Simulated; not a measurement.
# Fe4H4O8, a composed functional: a self-consistent calculation at fixed positions

Program: an electronic-structure code (development build), plane waves with its own PAW datasets. The cell matches entry 9002159 of the Crystallography Open Database, at 0.966 times its volume per atom.

## Input

Lengths are in Å, energies in eV and positions fractional. Keys for the starting density, mixing and convergence are left out.

```yaml
crystal:
  lattice:
    - [9.80654205, 0.0, 0.0]
    - [0.0, 2.98064936, 0.0]
    - [0.0, 0.0, 4.53157966]
  atoms:
    - { symbol: Fe, position: [0.1459, 0.25, 0.9511] }
    - { symbol: Fe, position: [0.3541, 0.75, 0.4511] }
    - { symbol: Fe, position: [0.6459, 0.25, 0.5489] }
    - { symbol: Fe, position: [0.8541, 0.75, 0.0489] }
    - { symbol: H, position: [0.895, 0.25, 0.589] }
    - { symbol: H, position: [0.605, 0.75, 0.089] }
    - { symbol: H, position: [0.395, 0.25, 0.911] }
    - { symbol: H, position: [0.105, 0.75, 0.411] }
    - { symbol: O, position: [0.8006, 0.25, 0.286] }
    - { symbol: O, position: [0.6994, 0.75, 0.786] }
    - { symbol: O, position: [0.3006, 0.25, 0.214] }
    - { symbol: O, position: [0.1994, 0.75, 0.714] }
    - { symbol: O, position: [0.9501, 0.25, 0.791] }
    - { symbol: O, position: [0.5499, 0.75, 0.291] }
    - { symbol: O, position: [0.4501, 0.25, 0.709] }
    - { symbol: O, position: [0.0499, 0.75, 0.209] }
kpoints:
  mp_grid: { grid: [2, 6, 4], shift: [0.5, 0.5, 0.0] }
magnetization:
  spin_polarized: false
scf:
  occupations: { method: fermi_dirac, width: 0.1397 }
  lower_state_search: "off"
hamiltonian:
  pseudopotentials: { kind: paw }
  xc: { exchange: r2scan, correlation: pbe }
basis:
  ecutwfc: 500
```

## Result

- Free energy: -22551.1905 eV per cell, -1409.4494 eV per atom (its zero depends on the PAW datasets)
- Energy extrapolated to zero smearing: -22550.8342 eV per cell
- Valence electrons: 116
- k-points at the start of the run: 9
- Spin: not polarised

Electrons near each atom are the smooth valence density's integral over a sphere (radii in Å: Fe 1.40, H 0.66, O 0.95). The spheres may overlap, only waves up to 11 Å⁻¹ are summed, and the values aren't ionic charges.

| Atom | Electrons |
|---|---|
| Fe 1 | 16.22 |
| Fe 2 | 16.22 |
| Fe 3 | 16.22 |
| Fe 4 | 16.22 |
| H 5 | 0.85 |
| H 6 | 0.85 |
| H 7 | 0.85 |
| H 8 | 0.85 |
| O 9 | 5.73 |
| O 10 | 5.73 |
| O 11 | 5.73 |
| O 12 | 5.73 |
| O 13 | 5.80 |
| O 14 | 5.80 |
| O 15 | 5.80 |
| O 16 | 5.80 |

Long-wave Fourier components of the smooth valence density, as its integral over the cell times exp(-iG·r), in electrons:

| h k l | d, Å | Re | Im |
|---|---|---|---|
| 2 0 0 | 4.903 | -13.3 | 0.00 |
| 1 0 1 | 4.114 | 31.9 | 0.00 |
| 1 0 -1 | 4.114 | 31.9 | 0.00 |
| 2 0 1 | 3.328 | 12.9 | 0.00 |
| 2 0 -1 | 3.328 | -12.9 | 0.00 |
| 3 0 1 | 2.651 | -31.1 | 0.00 |
| 3 0 -1 | 2.651 | -31.1 | 0.00 |
| 2 1 0 | 2.547 | -19.2 | 0.00 |
| 2 -1 0 | 2.547 | 19.2 | 0.00 |
| 0 1 1 | 2.490 | 12.9 | 0.00 |
| 0 1 -1 | 2.490 | -12.9 | 0.00 |
| 4 0 0 | 2.452 | -26.6 | 0.00 |
| 1 1 1 | 2.414 | -32.6 | 0.00 |
| 1 1 -1 | 2.414 | -32.6 | 0.00 |

This state isn't known to be the ground state.
